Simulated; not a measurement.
# Bi2YIO4, r2SCAN: a self-consistent calculation at fixed positions

Program: an electronic-structure code (development build), plane waves with its own PAW datasets. The cell is strained, with displaced atoms. It was generated, and needn't be a real material.

## Input

Lengths are in Å, energies in eV and positions fractional. Keys for the starting density, mixing and convergence are left out.

```yaml
crystal:
  lattice:
    - [3.999528, 0.047388, -0.107872]
    - [0.047388, 3.942823, 0.065805]
    - [-0.264359, 0.161268, 9.792239]
  atoms:
    - { symbol: Bi, position: [0.488936, 0.498698, 0.738756] }
    - { symbol: Bi, position: [0.499121, 0.503174, 0.259833] }
    - { symbol: "Y", position: [0.010146, 0.992454, 0.999793] }
    - { symbol: I, position: [0.014147, 0.995872, 0.505178] }
    - { symbol: O, position: [0.494735, 0.981064, 0.860213] }
    - { symbol: O, position: [0.999032, 0.494294, 0.860951] }
    - { symbol: O, position: [0.498423, 0.003205, 0.140198] }
    - { symbol: O, position: [0.004319, 0.505012, 0.140064] }
kpoints:
  mp_grid: { grid: [5, 5, 2], shift: [0.5, 0.0, 0.5] }
magnetization:
  spin_polarized: false
scf:
  occupations: { method: fermi_dirac }
  lower_state_search: "off"
hamiltonian:
  pseudopotentials: { kind: paw }
  xc: r2scan
basis:
  ecutwfc: 500
```

## Result

- Free energy: -38490.1592 eV per cell, -4811.2699 eV per atom (its zero depends on the PAW datasets)
- Energy extrapolated to zero smearing: -38490.1592 eV per cell
- Valence electrons: 82
- k-points at the start of the run: 25
- Spin: not polarised

Electrons near each atom are the smooth valence density's integral over a sphere (radii in Å: Bi 1.40, Y 1.40, I 1.40, O 0.95). The spheres may overlap, only waves up to 11 Å⁻¹ are summed, and the values aren't ionic charges.

| Atom | Electrons |
|---|---|
| Bi 1 | 12.59 |
| Bi 2 | 12.60 |
| Y 3 | 8.80 |
| I 4 | 15.14 |
| O 5 | 5.68 |
| O 6 | 5.68 |
| O 7 | 5.68 |
| O 8 | 5.68 |

Long-wave Fourier components of the smooth valence density, as the integral over the cell of the density times exp(-iG·r), in electrons:

| h k l | d, Å | Re | Im |
|---|---|---|---|
| 0 0 1 | 9.777 | 7.16 | 0.51 |
| 0 0 2 | 4.889 | -4.77 | -1.04 |
| 1 0 0 | 3.994 | -0.57 | -2.62 |
| 0 1 0 | 3.940 | -0.57 | 1.24 |
| 1 0 -1 | 3.770 | -4.66 | 0.08 |
| 0 1 1 | 3.699 | -4.14 | 0.69 |
| 1 0 1 | 3.629 | -3.36 | 0.88 |
| 0 1 -1 | 3.612 | -4.04 | -0.08 |
| 0 0 3 | 3.259 | -18.4 | 1.25 |
| 1 0 -2 | 3.179 | 32.8 | -0.12 |
| 0 1 2 | 3.120 | 31.7 | -0.20 |
| 0 1 -2 | 3.018 | 31.3 | 0.91 |
| 1 0 2 | 3.014 | 30.8 | -1.11 |
| 1 1 0 | 2.841 | 11.7 | -0.77 |

This state isn't known to be the ground state.
